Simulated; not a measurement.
# Pr2O2I2, PBE: a self-consistent calculation at fixed positions

Program: an electronic-structure code (development build), plane waves with its own PAW datasets. The cell is a known structure type with other elements put in, at an estimated volume. It was generated, and needn't be a real material.

## Input

Lengths are in Å, energies in eV and positions fractional. Keys for the starting density, mixing and convergence are left out.

```yaml
crystal:
  lattice:
    - [4.27068, 0.0, 0.0]
    - [0.0, 4.27068, 0.0]
    - [0.0, 0.0, 7.840657]
  atoms:
    - { symbol: Pr, position: [0.25, 0.25, 0.15763] }
    - { symbol: Pr, position: [0.75, 0.75, 0.84237] }
    - { symbol: O, position: [0.75, 0.25, 0.0] }
    - { symbol: O, position: [0.25, 0.75, 0.0] }
    - { symbol: I, position: [0.25, 0.25, 0.64087] }
    - { symbol: I, position: [0.75, 0.75, 0.35913] }
kpoints:
  mp_grid: { grid: [4, 4, 3], shift: [0.0, 0.0, 0.5] }
magnetization:
  spin_polarized: false
scf:
  occupations: { method: fermi_dirac }
  lower_state_search: "off"
hamiltonian:
  pseudopotentials: { kind: paw }
  xc: pbe
basis:
  ecutwfc: 420
```

## Result

- Free energy: -30038.8584 eV per cell, -5006.4764 eV per atom (its zero depends on the PAW datasets)
- Energy extrapolated to zero smearing: -30038.3575 eV per cell
- Valence electrons: 72
- k-points at the start of the run: 12
- Spin: not polarised

Electrons near each atom are the smooth valence density's integral over a sphere (radii in Å: Pr 1.40, O 0.95, I 1.40). The spheres may overlap, only waves up to 11 Å⁻¹ are summed, and the values aren't ionic charges.

| Atom | Electrons |
|---|---|
| Pr 1 | 10.34 |
| Pr 2 | 10.34 |
| O 3 | 5.61 |
| O 4 | 5.61 |
| I 5 | 15.14 |
| I 6 | 15.14 |

Long-wave Fourier components of the smooth valence density, as its integral over the cell times exp(-iG·r), in electrons:

| h k l | d, Å | Re | Im |
|---|---|---|---|
| 0 0 1 | 7.841 | 4.18 | 0.00 |
| 0 0 2 | 3.920 | -0.54 | 0.00 |
| 0 1 1 | 3.750 | 6.40 | 0.00 |
| 0 1 -1 | 3.750 | -6.40 | 0.00 |
| 1 0 1 | 3.750 | 6.40 | 0.00 |
| 1 0 -1 | 3.750 | -6.40 | 0.00 |
| 1 1 0 | 3.020 | -22.5 | 0.00 |
| 1 -1 0 | 3.020 | 22.5 | 0.00 |
| 0 1 2 | 2.888 | -29.0 | 0.00 |
| 0 1 -2 | 2.888 | 29.0 | 0.00 |
| 1 0 2 | 2.888 | -29.0 | 0.00 |
| 1 0 -2 | 2.888 | 29.0 | 0.00 |
| 1 1 1 | 2.818 | 15.2 | 0.00 |
| 1 1 -1 | 2.818 | 15.2 | 0.00 |

This state isn't known to be the ground state.
